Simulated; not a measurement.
# KNi2In9, PBE: a self-consistent calculation at fixed positions

Program: an electronic-structure code (development build), plane waves with its own PAW datasets. The cell matches entry 4301695 of the Crystallography Open Database, at 0.992 times its volume per atom.

## Input

Lengths are in Å, energies in eV and positions fractional. Keys for the starting density, mixing and convergence are left out.

```yaml
crystal:
  lattice:
    - [4.384031, 7.593362, 0.0]
    - [-4.384031, 7.593362, 0.0]
    - [0.0, 0.0, 4.226702]
  atoms:
    - { symbol: K, position: [0.0, 0.0, 0.0] }
    - { symbol: Ni, position: [0.3333, 0.3334, 0.0] }
    - { symbol: Ni, position: [0.6666, 0.6667, 0.0] }
    - { symbol: In, position: [0.20837, 0.20837, 0.5] }
    - { symbol: In, position: [0.79163, 0.41674, 0.5] }
    - { symbol: In, position: [0.58326, 0.20837, 0.5] }
    - { symbol: In, position: [0.79163, 0.79163, 0.5] }
    - { symbol: In, position: [0.20837, 0.58326, 0.5] }
    - { symbol: In, position: [0.41674, 0.79163, 0.5] }
    - { symbol: In, position: [0.0, 0.5, 0.0] }
    - { symbol: In, position: [0.5, 0.5, 0.0] }
    - { symbol: In, position: [0.5, 0.0, 0.0] }
kpoints:
  mp_grid: { grid: [3, 3, 4], shift: [0.0, 0.0, 0.0] }
magnetization:
  spin_polarized: false
scf:
  occupations: { method: fermi_dirac }
  lower_state_search: "off"
hamiltonian:
  pseudopotentials: { kind: paw }
  xc: pbe
basis:
  ecutwfc: 420
```

## Result

- Free energy: -63599.1457 eV per cell, -5299.9288 eV per atom (its zero depends on the PAW datasets)
- Energy extrapolated to zero smearing: -63599.0808 eV per cell
- Valence electrons: 162
- k-points at the start of the run: 12
- Spin: not polarised

Electrons near each atom are the smooth valence density's integral over a sphere (radii in Å: K 1.40, Ni 1.38, In 1.40). The spheres may overlap, only waves up to 11 Å⁻¹ are summed, and the values aren't ionic charges.

| Atom | Electrons |
|---|---|
| K 1 | 7.84 |
| Ni 2 | 17.73 |
| Ni 3 | 17.73 |
| In 4 | 11.46 |
| In 5 | 11.46 |
| In 6 | 11.46 |
| In 7 | 11.46 |
| In 8 | 11.46 |
| In 9 | 11.46 |
| In 10 | 11.60 |
| In 11 | 11.60 |
| In 12 | 11.60 |

Long-wave Fourier components of the smooth valence density, as its integral over the cell times exp(-iG·r), in electrons:

| h k l | d, Å | Re | Im |
|---|---|---|---|
| 0 1 0 | 7.593 | -29.2 | 0.01 |
| 1 0 0 | 7.593 | -29.2 | -0.01 |
| 1 1 0 | 7.593 | -29.2 | 0.00 |
| 1 -1 0 | 4.384 | 20.0 | 0.02 |
| 1 2 0 | 4.384 | 20.0 | -0.01 |
| 2 1 0 | 4.384 | 20.0 | 0.01 |
| 0 0 1 | 4.227 | 8.51 | 0.00 |
| 0 2 0 | 3.797 | -4.28 | 0.01 |
| 2 0 0 | 3.797 | -4.28 | -0.01 |
| 2 2 0 | 3.797 | -4.30 | 0.00 |
| 0 1 1 | 3.693 | -11.8 | 0.00 |
| 0 1 -1 | 3.693 | -11.8 | 0.00 |
| 1 0 1 | 3.693 | -11.8 | 0.00 |
| 1 0 -1 | 3.693 | -11.8 | 0.00 |

This state isn't known to be the ground state.
